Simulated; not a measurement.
# Sn9Te3, a composed functional: a self-consistent calculation at fixed positions

Program: an electronic-structure code (development build), plane waves with its own PAW datasets. The cell is a known structure type with other elements put in, then strained and with its atoms displaced. It was generated, and needn't be a real material.

## Input

Lengths are in Å, energies in eV and positions fractional. Keys for the starting density, mixing and convergence are left out.

```yaml
crystal:
  lattice:
    - [-0.079136, 6.729598, -0.003399]
    - [6.775989, -0.079136, -0.047577]
    - [3.405148, 3.329284, -8.271912]
  atoms:
    - { symbol: Sn, position: [0.568564, 0.287411, 0.807388] }
    - { symbol: Sn, position: [0.691763, 0.378941, 0.216194] }
    - { symbol: Sn, position: [0.593338, 0.890612, 0.788769] }
    - { symbol: Sn, position: [0.067857, 0.394355, 0.215334] }
    - { symbol: Sn, position: [0.529548, 0.518078, 0.968802] }
    - { symbol: Sn, position: [0.752989, 0.557057, 0.456981] }
    - { symbol: Sn, position: [0.410078, 0.20037, 0.596103] }
    - { symbol: Sn, position: [0.799197, 0.005741, 0.426108] }
    - { symbol: Sn, position: [0.048588, 0.210829, 0.535931] }
    - { symbol: Te, position: [0.119153, 0.604128, 0.741086] }
    - { symbol: Te, position: [0.369708, 0.844926, 0.282437] }
    - { symbol: Te, position: [0.008165, 0.975367, 0.999189] }
kpoints:
  mp_grid: { grid: [3, 3, 3], shift: [0.0, 0.0, 0.5] }
magnetization:
  spin_polarized: false
scf:
  occupations: { method: gaussian, width: 0.1651 }
  lower_state_search: "off"
hamiltonian:
  pseudopotentials: { kind: paw }
  xc:
    exchange: { pbe: { weight: 1.0, kappa: 0.702, mu: 0.2723 } }
    correlation: { pbe: { weight: 1.0, beta: 0.0384 } }
basis:
  ecutwfc: 420
```

## Result

- Free energy: -75807.3798 eV per cell, -6317.2817 eV per atom (its zero depends on the PAW datasets)
- Energy extrapolated to zero smearing: -75807.3191 eV per cell
- Valence electrons: 174
- k-points at the start of the run: 14
- Spin: not polarised

Electrons near each atom are the smooth valence density's integral over a sphere (radii in Å: Sn 1.40, Te 1.40). The spheres may overlap, only waves up to 11 Å⁻¹ are summed, and the values aren't ionic charges.

| Atom | Electrons |
|---|---|
| Sn 1 | 12.38 |
| Sn 2 | 12.35 |
| Sn 3 | 12.43 |
| Sn 4 | 12.40 |
| Sn 5 | 12.53 |
| Sn 6 | 12.25 |
| Sn 7 | 12.36 |
| Sn 8 | 12.33 |
| Sn 9 | 12.31 |
| Te 10 | 13.93 |
| Te 11 | 13.92 |
| Te 12 | 13.93 |

Long-wave Fourier components of the smooth valence density, as its integral over the cell times exp(-iG·r), in electrons:

| h k l | d, Å | Re | Im |
|---|---|---|---|
| 0 0 1 | 8.246 | -10.2 | 3.19 |
| 0 1 1 | 6.297 | -6.52 | 15.8 |
| 0 1 0 | 6.236 | -5.67 | -15.5 |
| 1 0 1 | 6.232 | -0.58 | -18.3 |
| 1 0 0 | 6.227 | -6.25 | 13.2 |
| 1 -1 0 | 4.831 | -1.44 | -1.92 |
| 1 1 1 | 4.719 | -7.61 | -5.07 |
| 0 1 2 | 4.298 | -4.92 | -1.23 |
| 1 0 2 | 4.260 | -2.51 | -0.05 |
| 1 0 -1 | 4.254 | -12.2 | 8.25 |
| 0 1 -1 | 4.240 | -6.93 | 7.38 |
| 1 -1 -1 | 4.185 | 2.50 | -10.6 |
| 1 -1 1 | 4.152 | 14.2 | 1.29 |
| 0 0 2 | 4.123 | -8.91 | 9.76 |

This state isn't known to be the ground state.
